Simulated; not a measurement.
# Mn10Er2, PBE: a self-consistent calculation at fixed positions

Program: an electronic-structure code (development build), plane waves with its own PAW datasets. The cell is a known structure type with other elements put in, then strained and with its atoms displaced. It was generated, and needn't be a real material.

## Input

Lengths are in Å, energies in eV and positions fractional. Keys for the starting density, mixing and convergence are left out.

```yaml
crystal:
  lattice:
    - [5.270734, -0.012536, 0.000456]
    - [-2.646224, 4.569185, -0.004293]
    - [0.000753, -0.007753, 8.699193]
  atoms:
    - { symbol: Mn, position: [0.345662, 0.623545, 0.64917] }
    - { symbol: Mn, position: [0.643736, 0.31881, 0.163647] }
    - { symbol: Mn, position: [0.189631, 0.90379, 0.921347] }
    - { symbol: Mn, position: [0.279966, 0.093617, 0.460907] }
    - { symbol: Mn, position: [0.207332, 0.340805, 0.944263] }
    - { symbol: Mn, position: [0.799979, 0.17869, 0.464432] }
    - { symbol: Mn, position: [0.679551, 0.849066, 0.975866] }
    - { symbol: Mn, position: [0.788481, 0.663849, 0.446288] }
    - { symbol: Mn, position: [0.993061, 0.016627, 0.215245] }
    - { symbol: Mn, position: [0.020412, 0.004359, 0.677907] }
    - { symbol: Er, position: [0.269475, 0.635479, 0.2453] }
    - { symbol: Er, position: [0.745637, 0.329294, 0.744814] }
kpoints:
  mp_grid: { grid: [4, 4, 2], shift: [0.5, 0.0, 0.5] }
magnetization:
  spin_polarized: false
scf:
  occupations: { method: fermi_dirac }
  lower_state_search: "off"
hamiltonian:
  pseudopotentials: { kind: paw }
  xc: pbe
basis:
  ecutwfc: 420
```

## Result

- Free energy: -63150.3753 eV per cell, -5262.5313 eV per atom (its zero depends on the PAW datasets)
- Energy extrapolated to zero smearing: -63149.4926 eV per cell
- Valence electrons: 194
- k-points at the start of the run: 16
- Spin: not polarised

Electrons near each atom are the smooth valence density's integral over a sphere (radii in Å: Mn 1.40, Er 1.40). The spheres may overlap, only waves up to 11 Å⁻¹ are summed, and the values aren't ionic charges.

| Atom | Electrons |
|---|---|
| Mn 1 | 14.03 |
| Mn 2 | 14.00 |
| Mn 3 | 14.45 |
| Mn 4 | 14.58 |
| Mn 5 | 14.44 |
| Mn 6 | 14.46 |
| Mn 7 | 14.29 |
| Mn 8 | 14.44 |
| Mn 9 | 14.39 |
| Mn 10 | 14.61 |
| Er 11 | 20.02 |
| Er 12 | 20.09 |

Long-wave Fourier components of the smooth valence density, as its integral over the cell times exp(-iG·r), in electrons:

| h k l | d, Å | Re | Im |
|---|---|---|---|
| 0 0 1 | 8.699 | -5.46 | 0.65 |
| 1 -1 0 | 4.574 | 6.19 | 2.46 |
| 0 1 0 | 4.563 | 11.0 | -7.35 |
| 1 0 0 | 4.555 | 14.7 | -2.05 |
| 0 0 2 | 4.350 | -3.53 | 1.03 |
| 1 -1 1 | 4.050 | 5.35 | 7.30 |
| 1 -1 -1 | 4.046 | 0.28 | 9.14 |
| 0 1 -1 | 4.044 | -8.48 | 2.01 |
| 0 1 1 | 4.038 | 9.16 | 5.22 |
| 1 0 -1 | 4.036 | -0.19 | -13.0 |
| 1 0 1 | 4.034 | -9.57 | -7.56 |
| 1 -1 2 | 3.154 | 29.9 | 0.38 |
| 0 1 -2 | 3.151 | 22.3 | -4.27 |
| 1 -1 -2 | 3.150 | 12.7 | -3.97 |

This state isn't known to be the ground state.
